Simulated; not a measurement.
# K2Sc2, PBE: a self-consistent calculation at fixed positions

Program: an electronic-structure code (development build), plane waves with its own PAW datasets. The cell is disordered. It was generated, and needn't be a real material.

## Input

Lengths are in Å, energies in eV and positions fractional. Keys for the starting density, mixing and convergence are left out.

```yaml
crystal:
  lattice:
    - [5.54335, -0.147829, -0.433584]
    - [-0.165249, 5.46453, 0.010837]
    - [0.350429, -0.661473, 5.029338]
  atoms:
    - { symbol: K, position: [0.227777, 0.847022, 0.814506] }
    - { symbol: K, position: [0.809639, 0.311757, 0.72293] }
    - { symbol: Sc, position: [0.307711, 0.30867, 0.333243] }
    - { symbol: Sc, position: [0.715433, 0.735162, 0.262271] }
kpoints:
  mp_grid: { grid: [3, 4, 4], shift: [0.5, 0.0, 0.0] }
magnetization:
  spin_polarized: false
scf:
  occupations: { method: fermi_dirac }
  lower_state_search: "off"
hamiltonian:
  pseudopotentials: { kind: paw }
  xc: pbe
basis:
  ecutwfc: 420
```

## Result

- Free energy: -7343.1068 eV per cell, -1835.7767 eV per atom (its zero depends on the PAW datasets)
- Energy extrapolated to zero smearing: -7342.9583 eV per cell
- Valence electrons: 40
- k-points at the start of the run: 26
- Spin: not polarised

Electrons near each atom are the smooth valence density's integral over a sphere (radii in Å: K 1.40, Sc 1.40). The spheres may overlap, only waves up to 11 Å⁻¹ are summed, and the values aren't ionic charges.

| Atom | Electrons |
|---|---|
| K 1 | 7.88 |
| K 2 | 7.90 |
| Sc 3 | 9.31 |
| Sc 4 | 9.29 |

Long-wave Fourier components of the smooth valence density, as its integral over the cell times exp(-iG·r), in electrons:

| h k l | d, Å | Re | Im |
|---|---|---|---|
| 1 0 0 | 5.553 | -1.56 | -0.06 |
| 0 1 0 | 5.411 | -2.71 | -0.19 |
| 0 0 1 | 5.041 | -3.42 | -2.85 |
| 1 -1 0 | 3.993 | 4.43 | -3.28 |
| 0 1 -1 | 3.955 | 0.84 | 1.78 |
| 1 1 0 | 3.768 | -2.63 | -4.16 |
| 1 0 -1 | 3.756 | 0.23 | -7.11 |
| 1 0 1 | 3.709 | 2.54 | 6.29 |
| 0 1 1 | 3.469 | 5.07 | 9.03 |
| 1 -1 1 | 3.272 | -0.23 | -22.7 |
| 1 1 -1 | 3.173 | -3.44 | -20.6 |
| 1 -1 -1 | 3.005 | -8.21 | 18.5 |
| 1 1 1 | 2.884 | 10.8 | 14.9 |
| 2 0 0 | 2.776 | -17.6 | 3.29 |

This state isn't known to be the ground state.
